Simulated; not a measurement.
# CH4, PBE: a self-consistent calculation at fixed positions

Program: an electronic-structure code (development build), plane waves with its own PAW datasets. The system is an isolated atom, molecule or cluster in a periodic box.

## Input

Lengths are in Å, energies in eV and positions fractional. Keys for the starting density, mixing and convergence are left out.

```yaml
crystal:
  lattice:
    - [11.637277, 0.0, 0.0]
    - [0.0, 11.712305, 0.0]
    - [0.0, 0.0, 11.665368]
  atoms:
    - { symbol: C, position: [0.487754134, 0.491381259, 0.488317136] }
    - { symbol: H, position: [0.565828506, 0.497311675, 0.433125978] }
    - { symbol: H, position: [0.434171494, 0.431390214, 0.452336424] }
    - { symbol: H, position: [0.517352481, 0.462321617, 0.566874022] }
    - { symbol: H, position: [0.44997634, 0.568609786, 0.49530343] }
kpoints:
  mp_grid: { grid: [1, 1, 1], shift: [0.0, 0.0, 0.0] }
magnetization:
  spin_polarized: false
scf:
  occupations: { method: fermi_dirac, width: 0.0109 }
  lower_state_search: "off"
hamiltonian:
  pseudopotentials: { kind: paw }
  xc: pbe
basis:
  ecutwfc: 420
```

## Result

- Free energy: -315.4072 eV per cell, -63.0814 eV per atom (its zero depends on the PAW datasets)
- Energy extrapolated to zero smearing: -315.4072 eV per cell
- Valence electrons: 8
- k-points at the start of the run: 1
- Spin: not polarised

Electrons near each atom are the smooth valence density's integral over a sphere (radii in Å: C 1.06, H 0.66). The spheres may overlap, only waves up to 11 Å⁻¹ are summed, and the values aren't ionic charges.

| Atom | Electrons |
|---|---|
| C 1 | 4.80 |
| H 2 | 0.84 |
| H 3 | 0.95 |
| H 4 | 0.94 |
| H 5 | 0.98 |

Long-wave Fourier components of the smooth valence density, as its integral over the cell times exp(-iG·r), in electrons:

| h k l | d, Å | Re | Im |
|---|---|---|---|
| 0 1 0 | 11.712 | -7.55 | -0.45 |
| 0 0 1 | 11.665 | -7.53 | -0.60 |
| 1 0 0 | 11.637 | -7.53 | -0.49 |
| 0 1 1 | 8.265 | 7.07 | 0.97 |
| 0 1 -1 | 8.265 | 7.14 | -0.16 |
| 1 1 0 | 8.255 | 7.08 | 0.84 |
| 1 -1 0 | 8.255 | 7.13 | 0.00 |
| 1 0 1 | 8.239 | 7.06 | 1.03 |
| 1 0 -1 | 8.239 | 7.12 | -0.03 |
| 1 1 1 | 6.739 | -6.64 | -1.26 |
| 1 1 -1 | 6.739 | -6.72 | -0.35 |
| 1 -1 1 | 6.739 | -6.73 | -0.60 |
| 1 -1 -1 | 6.739 | -6.71 | 0.49 |
| 0 2 0 | 5.856 | 6.35 | 0.81 |

This state isn't known to be the ground state.
